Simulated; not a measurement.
# Ba2SeBr6, a composed functional: a self-consistent calculation at fixed positions

Program: an electronic-structure code (development build), plane waves with its own PAW datasets. The cell is a known structure type with other elements put in, then strained and with its atoms displaced. It was generated, and needn't be a real material.

## Input

Lengths are in Å, energies in eV and positions fractional. Keys for the starting density, mixing and convergence are left out.

```yaml
crystal:
  lattice:
    - [-0.004718, 5.205491, 5.01639]
    - [5.341981, -0.148089, 5.159762]
    - [5.145874, 5.152755, 0.048018]
  atoms:
    - { symbol: Ba, position: [0.247064, 0.241174, 0.251554] }
    - { symbol: Ba, position: [0.751147, 0.734627, 0.750746] }
    - { symbol: Se, position: [0.994777, 0.972693, 0.02412] }
    - { symbol: Br, position: [0.735085, 0.246246, 0.257589] }
    - { symbol: Br, position: [0.251187, 0.761857, 0.236759] }
    - { symbol: Br, position: [0.251496, 0.745476, 0.768776] }
    - { symbol: Br, position: [0.74811, 0.258232, 0.749514] }
    - { symbol: Br, position: [0.253334, 0.251991, 0.750513] }
    - { symbol: Br, position: [0.750643, 0.754252, 0.263298] }
kpoints:
  mp_grid: { grid: [3, 3, 3], shift: [0.0, 0.0, 0.5] }
magnetization:
  spin_polarized: false
scf:
  occupations: { method: fermi_dirac }
  lower_state_search: "off"
hamiltonian:
  pseudopotentials: { kind: paw }
  xc: { exchange: r2scan, correlation: pbesol }
basis:
  ecutwfc: 500
```

## Result

- Free energy: -34238.9477 eV per cell, -3804.3275 eV per atom (its zero depends on the PAW datasets)
- Energy extrapolated to zero smearing: -34238.8820 eV per cell
- Valence electrons: 78
- k-points at the start of the run: 14
- Spin: not polarised

Electrons near each atom are the smooth valence density's integral over a sphere (radii in Å: Ba 1.40, Se 1.40, Br 1.40). The spheres may overlap, only waves up to 11 Å⁻¹ are summed, and the values aren't ionic charges.

| Atom | Electrons |
|---|---|
| Ba 1 | 7.24 |
| Ba 2 | 7.24 |
| Se 3 | 15.13 |
| Br 4 | 6.14 |
| Br 5 | 6.19 |
| Br 6 | 6.17 |
| Br 7 | 6.13 |
| Br 8 | 6.12 |
| Br 9 | 6.18 |

Long-wave Fourier components of the smooth valence density, as its integral over the cell times exp(-iG·r), in electrons:

| h k l | d, Å | Re | Im |
|---|---|---|---|
| 0 1 0 | 6.174 | 13.9 | 2.20 |
| 1 1 1 | 5.949 | 15.9 | 0.62 |
| 1 0 0 | 5.948 | 13.5 | 0.43 |
| 0 0 1 | 5.874 | 14.3 | -1.99 |
| 1 0 1 | 5.250 | 11.4 | -3.09 |
| 0 1 1 | 5.241 | 11.6 | -0.94 |
| 1 1 0 | 5.061 | 11.4 | 2.11 |
| 1 -1 0 | 3.781 | 13.4 | -2.93 |
| 1 2 1 | 3.709 | 13.2 | 4.11 |
| 0 1 -1 | 3.676 | 12.8 | 6.09 |
| 1 1 2 | 3.641 | 13.1 | -0.89 |
| 2 1 1 | 3.612 | 13.2 | 2.82 |
| 1 0 -1 | 3.576 | 13.1 | 0.80 |
| 0 2 1 | 3.223 | 11.4 | 2.11 |

This state isn't known to be the ground state.
